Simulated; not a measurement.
# S2CrRe, PBE with spin-orbit coupling: a self-consistent calculation at fixed positions

Program: an electronic-structure code (development build), plane waves with its own PAW datasets. The cell is a known structure type with other elements put in, at an estimated volume. It was generated, and needn't be a real material.

## Input

Lengths are in Å, energies in eV and positions fractional. Keys for the starting density, mixing and convergence are left out.

```yaml
crystal:
  lattice:
    - [0.0, 3.298931, 0.0]
    - [2.857231, -1.649466, 0.0]
    - [-0.951042, 1.649466, -6.415437]
  atoms:
    - { symbol: S, position: [0.77273, 0.72715, 0.18169] }
    - { symbol: S, position: [0.22727, 0.27285, 0.81831] }
    - { symbol: Cr, position: [0.5, 0.0, 0.0], spin: 3, spin_axis: [-0.14212, 0.24648, -0.95867] }
    - { symbol: Re, position: [0.0, 0.5, 0.5], spin: 2, spin_axis: [-0.14212, 0.24648, -0.95867] }
kpoints:
  mp_grid: { grid: [6, 6, 3], shift: [0.0, 0.0, 0.0] }
magnetization:
  noncollinear: true
  spin_orbit: true
scf:
  occupations: { method: methfessel_paxton, width: 0.0167 }
hamiltonian:
  pseudopotentials: { kind: paw_fr }
  xc: pbe
basis:
  ecutwfc: 420
```

## Result

- Free energy: -16074.2181 eV per cell, -4018.5545 eV per atom (its zero depends on the PAW datasets)
- Energy extrapolated to zero smearing: -16074.2181 eV per cell
- Valence electrons: 41
- k-points at the start of the run: 56
- Spin: spinor wavefunctions
- Total spin moment of the cell: about (2.1, 1.6, -2.0) μB

Electrons near each atom are the smooth valence density's integral over a sphere (radii in Å: S 1.32, Cr 1.40, Re 1.40). The spheres may overlap, only waves up to 11 Å⁻¹ are summed, and the values aren't ionic charges. The spin moments are the program's own, under a smooth weight round each atom that overlaps its neighbours', so an atom can show some of a neighbour's spin and they needn't add up to the total.

| Atom | Electrons | Spin moment (x, y, z), μB |
|---|---|---|
| S 1 | 5.70 | 0.10, 0.07, -0.09 |
| S 2 | 5.70 | 0.10, 0.07, -0.09 |
| Cr 3 | 14.32 | 1.45, 1.09, -1.38 |
| Re 4 | 13.16 | 0.26, 0.20, -0.26 |

Long-wave Fourier components of the smooth valence density, as its integral over the cell times exp(-iG·r), in electrons:

| h k l | d, Å | Re | Im |
|---|---|---|---|
| 0 0 1 | 6.415 | 3.84 | 0.00 |
| 0 0 2 | 3.208 | 14.9 | 0.00 |
| 0 1 0 | 2.826 | 0.76 | 0.00 |
| 1 -1 1 | 2.826 | -0.77 | 0.00 |
| 1 0 0 | 2.826 | -0.77 | 0.00 |
| 1 -1 0 | 2.739 | -12.0 | 0.00 |
| 1 0 1 | 2.739 | -12.0 | 0.00 |
| 0 1 -1 | 2.739 | 12.0 | 0.00 |
| 0 1 1 | 2.457 | 17.3 | 0.00 |
| 1 -1 2 | 2.457 | -17.3 | 0.00 |
| 1 0 -1 | 2.457 | -17.3 | 0.00 |
| 1 -1 -1 | 2.294 | 0.05 | 0.00 |
| 1 0 2 | 2.294 | 0.05 | 0.00 |
| 0 1 -2 | 2.294 | -0.05 | 0.00 |

This state isn't known to be the ground state.
